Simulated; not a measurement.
# Si4Ta4Ir4, PBE: a self-consistent calculation at fixed positions

Program: an electronic-structure code (development build), plane waves with its own PAW datasets. The cell matches entry 7222613 of the Crystallography Open Database, at 1.001 times its volume per atom.

## Input

Lengths are in Å, energies in eV and positions fractional. Keys for the starting density, mixing and convergence are left out.

```yaml
crystal:
  lattice:
    - [6.384156, 0.0, 0.0]
    - [0.0, 3.788714, 0.0]
    - [0.0, 0.0, 7.271281]
  atoms:
    - { symbol: Si, position: [0.7327, 0.25, 0.3772] }
    - { symbol: Si, position: [0.7673, 0.75, 0.8772] }
    - { symbol: Si, position: [0.2327, 0.25, 0.1228] }
    - { symbol: Si, position: [0.2673, 0.75, 0.6228] }
    - { symbol: Ta, position: [0.97618, 0.25, 0.6721] }
    - { symbol: Ta, position: [0.52382, 0.75, 0.1721] }
    - { symbol: Ta, position: [0.47618, 0.25, 0.8279] }
    - { symbol: Ta, position: [0.02382, 0.75, 0.3279] }
    - { symbol: Ir, position: [0.35459, 0.25, 0.43558] }
    - { symbol: Ir, position: [0.14541, 0.75, 0.93558] }
    - { symbol: Ir, position: [0.85459, 0.25, 0.06442] }
    - { symbol: Ir, position: [0.64541, 0.75, 0.56442] }
kpoints:
  mp_grid: { grid: [3, 5, 3], shift: [0.5, 0.0, 0.5] }
magnetization:
  spin_polarized: false
scf:
  occupations: { method: fermi_dirac }
  lower_state_search: "off"
hamiltonian:
  pseudopotentials: { kind: paw }
  xc: pbe
basis:
  ecutwfc: 420
```

## Result

- Free energy: -90023.2386 eV per cell, -7501.9365 eV per atom (its zero depends on the PAW datasets)
- Energy extrapolated to zero smearing: -90023.1857 eV per cell
- Valence electrons: 136
- k-points at the start of the run: 12
- Spin: not polarised

Electrons near each atom are the smooth valence density's integral over a sphere (radii in Å: Si 1.40, Ta 1.40, Ir 1.40). The spheres may overlap, only waves up to 11 Å⁻¹ are summed, and the values aren't ionic charges.

| Atom | Electrons |
|---|---|
| Si 1 | 4.31 |
| Si 2 | 4.31 |
| Si 3 | 4.31 |
| Si 4 | 4.31 |
| Ta 5 | 11.21 |
| Ta 6 | 11.21 |
| Ta 7 | 11.21 |
| Ta 8 | 11.21 |
| Ir 9 | 16.41 |
| Ir 10 | 16.41 |
| Ir 11 | 16.41 |
| Ir 12 | 16.41 |

Long-wave Fourier components of the smooth valence density, as its integral over the cell times exp(-iG·r), in electrons:

| h k l | d, Å | Re | Im |
|---|---|---|---|
| 1 0 1 | 4.797 | 13.3 | 0.00 |
| 1 0 -1 | 4.797 | 13.3 | 0.00 |
| 0 0 2 | 3.636 | 14.8 | 0.00 |
| 0 1 1 | 3.360 | 4.64 | 0.00 |
| 0 1 -1 | 3.360 | -4.64 | 0.00 |
| 2 0 0 | 3.192 | 11.0 | 0.00 |
| 1 0 2 | 3.159 | 22.4 | 0.00 |
| 1 0 -2 | 3.159 | -22.4 | 0.00 |
| 1 1 1 | 2.973 | 23.9 | 0.00 |
| 1 1 -1 | 2.973 | 23.9 | 0.00 |
| 1 -1 1 | 2.973 | -23.9 | 0.00 |
| 1 -1 -1 | 2.973 | -23.9 | 0.00 |
| 2 0 1 | 2.923 | 7.63 | 0.00 |
| 2 0 -1 | 2.923 | -7.63 | 0.00 |

This state isn't known to be the ground state.
